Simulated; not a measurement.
# ZrRb2Cl6, a composed functional: a self-consistent calculation at fixed positions

Program: an electronic-structure code (development build), plane waves with its own PAW datasets. The cell is a slab in vacuum. It was generated, and needn't be a real material.

## Input

Lengths are in Å, energies in eV and positions fractional. Keys for the starting density, mixing and convergence are left out.

```yaml
crystal:
  lattice:
    - [7.251169, 0.0, 0.0]
    - [-3.622981, -6.226227, 0.0]
    - [0.0, 0.0, 16.637236]
  atoms:
    - { symbol: Zr, position: [0.278557, 0.633203, 0.321588] }
    - { symbol: Rb, position: [0.300102, 0.700807, 0.04827] }
    - { symbol: Rb, position: [0.938565, 0.020372, 0.239287] }
    - { symbol: Cl, position: [0.290125, 0.217174, 0.05058] }
    - { symbol: Cl, position: [0.761263, 0.179382, 0.050105] }
    - { symbol: Cl, position: [0.984589, 0.529612, 0.21951] }
    - { symbol: Cl, position: [0.475807, 0.526358, 0.222602] }
    - { symbol: Cl, position: [0.45228, 0.018692, 0.222894] }
    - { symbol: Cl, position: [0.801923, 0.709059, 0.043649] }
kpoints:
  mp_grid: { grid: [3, 3, 1], shift: [0.0, 0.5, 0.0] }
magnetization:
  spin_polarized: false
scf:
  occupations: { method: fermi_dirac }
  lower_state_search: "off"
hamiltonian:
  pseudopotentials: { kind: paw }
  xc:
    exchange: { pbe: { weight: 1.0, kappa: 0.576, mu: 0.1241 } }
    correlation: pbe
basis:
  ecutwfc: 420
```

## Result

- Free energy: -16884.6263 eV per cell, -1876.0696 eV per atom (its zero depends on the PAW datasets)
- Energy extrapolated to zero smearing: -16884.3770 eV per cell
- Valence electrons: 72
- k-points at the start of the run: 5
- Spin: not polarised

Electrons near each atom are the smooth valence density's integral over a sphere (radii in Å: Zr 1.40, Rb 1.40, Cl 1.28). The spheres may overlap, only waves up to 11 Å⁻¹ are summed, and the values aren't ionic charges.

| Atom | Electrons |
|---|---|
| Zr 1 | 9.78 |
| Rb 2 | 7.43 |
| Rb 3 | 7.42 |
| Cl 4 | 5.99 |
| Cl 5 | 5.99 |
| Cl 6 | 6.11 |
| Cl 7 | 6.09 |
| Cl 8 | 6.06 |
| Cl 9 | 5.98 |

Long-wave Fourier components of the smooth valence density, as its integral over the cell times exp(-iG·r), in electrons:

| h k l | d, Å | Re | Im |
|---|---|---|---|
| 0 0 1 | 16.637 | 27.6 | -48.0 |
| 0 0 2 | 8.319 | -10.0 | -15.3 |
| 1 0 0 | 6.267 | -2.26 | -9.69 |
| 1 -1 0 | 6.265 | -5.86 | 9.94 |
| 0 1 0 | 6.226 | -5.01 | 8.67 |
| 1 0 1 | 5.865 | -9.09 | 4.36 |
| 1 0 -1 | 5.865 | 7.38 | 1.96 |
| 1 -1 1 | 5.863 | 9.87 | 2.56 |
| 1 -1 -1 | 5.863 | -6.86 | -7.29 |
| 0 1 1 | 5.831 | 9.04 | 2.66 |
| 0 1 -1 | 5.831 | -4.49 | -5.81 |
| 0 0 3 | 5.546 | 13.7 | 4.81 |
| 1 0 2 | 5.006 | 4.83 | 4.75 |
| 1 0 -2 | 5.006 | -6.33 | 4.20 |

This state isn't known to be the ground state.
